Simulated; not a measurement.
# Pb2Ti2O6, r2SCAN +U: a self-consistent calculation at fixed positions

Program: an electronic-structure code (development build), plane waves with its own PAW datasets. The cell matches entry 2107534 of the Crystallography Open Database, at 1.032 times its volume per atom.

## Input

Lengths are in Å, energies in eV and positions fractional. Keys for the starting density, mixing and convergence are left out.

```yaml
crystal:
  lattice:
    - [8.030736, 0.0, 0.0]
    - [0.0, 4.015368, 0.0]
    - [0.0, 0.0, 4.015368]
  atoms:
    - { symbol: Pb, position: [0.0, 0.0, 0.0] }
    - { symbol: Pb, position: [0.5, 0.0, 0.0] }
    - { symbol: Ti, position: [0.25, 0.5, 0.5] }
    - { symbol: Ti, position: [0.75, 0.5, 0.5] }
    - { symbol: O, position: [0.0, 0.5, 0.5] }
    - { symbol: O, position: [0.5, 0.5, 0.5] }
    - { symbol: O, position: [0.25, 0.0, 0.5] }
    - { symbol: O, position: [0.75, 0.0, 0.5] }
    - { symbol: O, position: [0.25, 0.5, 0.0] }
    - { symbol: O, position: [0.75, 0.5, 0.0] }
kpoints:
  mp_grid: { grid: [3, 5, 5], shift: [0.0, 0.5, 0.5] }
magnetization:
  spin_polarized: false
scf:
  occupations: { method: fermi_dirac }
hamiltonian:
  pseudopotentials: { kind: paw }
  xc: r2scan
  hubbard:
    projectors: all-electron-ortho-atomic
    sites: [{ species: Ti, l: d, u_eff: 6.7 }]
basis:
  ecutwfc: 500
```

## Result

- Free energy: -32260.6097 eV per cell, -3226.0610 eV per atom (its zero depends on the PAW datasets)
- Energy extrapolated to zero smearing: -32260.6097 eV per cell
- Valence electrons: 88
- k-points at the start of the run: 12
- Spin: not polarised

Electrons near each atom are the smooth valence density's integral over a sphere (radii in Å: Pb 1.40, Ti 1.40, O 0.95). The spheres may overlap, only waves up to 11 Å⁻¹ are summed, and the values aren't ionic charges.

| Atom | Electrons |
|---|---|
| Pb 1 | 11.74 |
| Pb 2 | 11.74 |
| Ti 3 | 11.35 |
| Ti 4 | 11.35 |
| O 5 | 5.73 |
| O 6 | 5.73 |
| O 7 | 5.73 |
| O 8 | 5.73 |
| O 9 | 5.73 |
| O 10 | 5.73 |

Eigenvalues of the Hubbard occupation matrices (for one spin):

- Ti 3 3d: 0.13 0.13 0.13 0.28 0.28
- Ti 4 3d: 0.13 0.13 0.13 0.28 0.28

Long-wave Fourier components of the smooth valence density, as its integral over the cell times exp(-iG·r), in electrons:

| h k l | d, Å | Re | Im |
|---|---|---|---|
| 0 0 1 | 4.015 | -8.46 | 0.00 |
| 0 1 0 | 4.015 | -8.46 | 0.00 |
| 2 0 0 | 4.015 | -8.46 | 0.00 |
| 0 1 1 | 2.839 | 18.6 | 0.00 |
| 0 1 -1 | 2.839 | 18.6 | 0.00 |
| 2 0 1 | 2.839 | 18.6 | 0.00 |
| 2 0 -1 | 2.839 | 18.6 | 0.00 |
| 2 1 0 | 2.839 | 18.6 | 0.00 |
| 2 -1 0 | 2.839 | 18.6 | 0.00 |
| 2 1 1 | 2.318 | 21.8 | 0.00 |
| 2 1 -1 | 2.318 | 21.8 | 0.00 |
| 2 -1 1 | 2.318 | 21.8 | 0.00 |
| 2 -1 -1 | 2.318 | 21.8 | 0.00 |
| 0 0 2 | 2.008 | 36.6 | 0.00 |

This state isn't known to be the ground state.
